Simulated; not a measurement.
# Se3Nd3YbS2Rb, PBE +U: a self-consistent calculation at fixed positions

Program: an electronic-structure code (development build), plane waves with its own PAW datasets. The cell is a stack of two films. It was generated, and needn't be a real material.

## Input

Lengths are in Å, energies in eV and positions fractional. Keys for the starting density, mixing and convergence are left out.

```yaml
crystal:
  lattice:
    - [4.012442, 0.077543, 0.05092]
    - [1.939064, -3.35733, 0.010407]
    - [0.232504, 0.079364, 19.309528]
  atoms:
    - { symbol: Se, position: [0.486138, 0.234625, 0.14264] }
    - { symbol: Se, position: [0.840218, 0.61591, 0.334236] }
    - { symbol: Se, position: [0.153263, 0.910866, 0.53984] }
    - { symbol: Nd, position: [0.810783, 0.599619, 0.045629], spin: 3.0 }
    - { symbol: Nd, position: [0.095333, 0.946719, 0.235479], spin: -3.0 }
    - { symbol: Nd, position: [0.505893, 0.224803, 0.424094], spin: 3.0 }
    - { symbol: Yb, position: [0.228018, 0.945397, 0.716661], spin: -1.0 }
    - { symbol: S, position: [0.916833, 0.628819, 0.806129] }
    - { symbol: S, position: [0.5854, 0.260221, 0.640849] }
    - { symbol: Rb, position: [0.634333, 0.216781, 0.908669] }
kpoints:
  mp_grid: { grid: [5, 5, 1], shift: [0.5, 0.0, 0.5] }
magnetization:
  spin_polarized: true
scf:
  occupations: { method: fermi_dirac }
hamiltonian:
  pseudopotentials: { kind: paw }
  xc: pbe
  hubbard:
    projectors: all-electron-ortho-atomic
    sites:
      - { species: Nd, l: f, u: 6.0, j: 0.9 }
      - { species: Yb, l: f, u: 4.68, j: 0.79 }
basis:
  ecutwfc: 420
```

## Result

- Free energy: -57279.0054 eV per cell, -5727.9005 eV per atom (its zero depends on the PAW datasets)
- Energy extrapolated to zero smearing: -57278.8666 eV per cell
- Valence electrons: 135
- k-points at the start of the run: 13
- Spin: collinear
- Total spin moment of the cell: about 4.8 μB

Electrons near each atom are the smooth valence density's integral over a sphere (radii in Å: Se 1.40, Nd 1.40, Yb 1.40, S 1.32, Rb 1.40). The spheres may overlap, only waves up to 11 Å⁻¹ are summed, and the values aren't ionic charges. The spin moments are the program's own, from other spheres that don't overlap.

| Atom | Electrons | Spin moment, μB |
|---|---|---|
| Se 1 | 15.23 | 0.00 |
| Se 2 | 15.28 | 0.00 |
| Se 3 | 14.77 | -0.02 |
| Nd 4 | 11.77 | 3.91 |
| Nd 5 | 11.55 | -3.01 |
| Nd 6 | 11.48 | 2.99 |
| Yb 7 | 22.08 | -0.02 |
| S 8 | 5.36 | 0.00 |
| S 9 | 5.27 | 0.03 |
| Rb 10 | 7.55 | 0.04 |

Long-wave Fourier components of the smooth valence density, as its integral over the cell times exp(-iG·r), in electrons:

| h k l | d, Å | Re | Im |
|---|---|---|---|
| 0 0 1 | 19.305 | -10.5 | -7.77 |
| 0 0 2 | 9.652 | -14.8 | -11.6 |
| 0 0 3 | 6.435 | 5.16 | -16.3 |
| 0 0 4 | 4.826 | 4.08 | 3.35 |
| 0 0 5 | 3.861 | -18.3 | 19.4 |
| 1 0 0 | 3.513 | 2.23 | -8.04 |
| 1 0 1 | 3.471 | 13.0 | 19.2 |
| 1 0 -1 | 3.440 | -28.0 | 13.2 |
| 1 1 0 | 3.395 | 6.74 | -3.08 |
| 0 1 0 | 3.394 | 19.4 | 2.39 |
| 1 1 1 | 3.353 | 5.77 | 24.8 |
| 0 1 -1 | 3.347 | -7.40 | -26.2 |
| 0 1 1 | 3.338 | -20.5 | 9.12 |
| 1 1 -1 | 3.334 | -29.9 | -9.26 |

A later search on this cell and these settings reached a lower state, so the state above isn't the ground state. An open f shell has many self-consistent states, and a run often ends in a higher one.
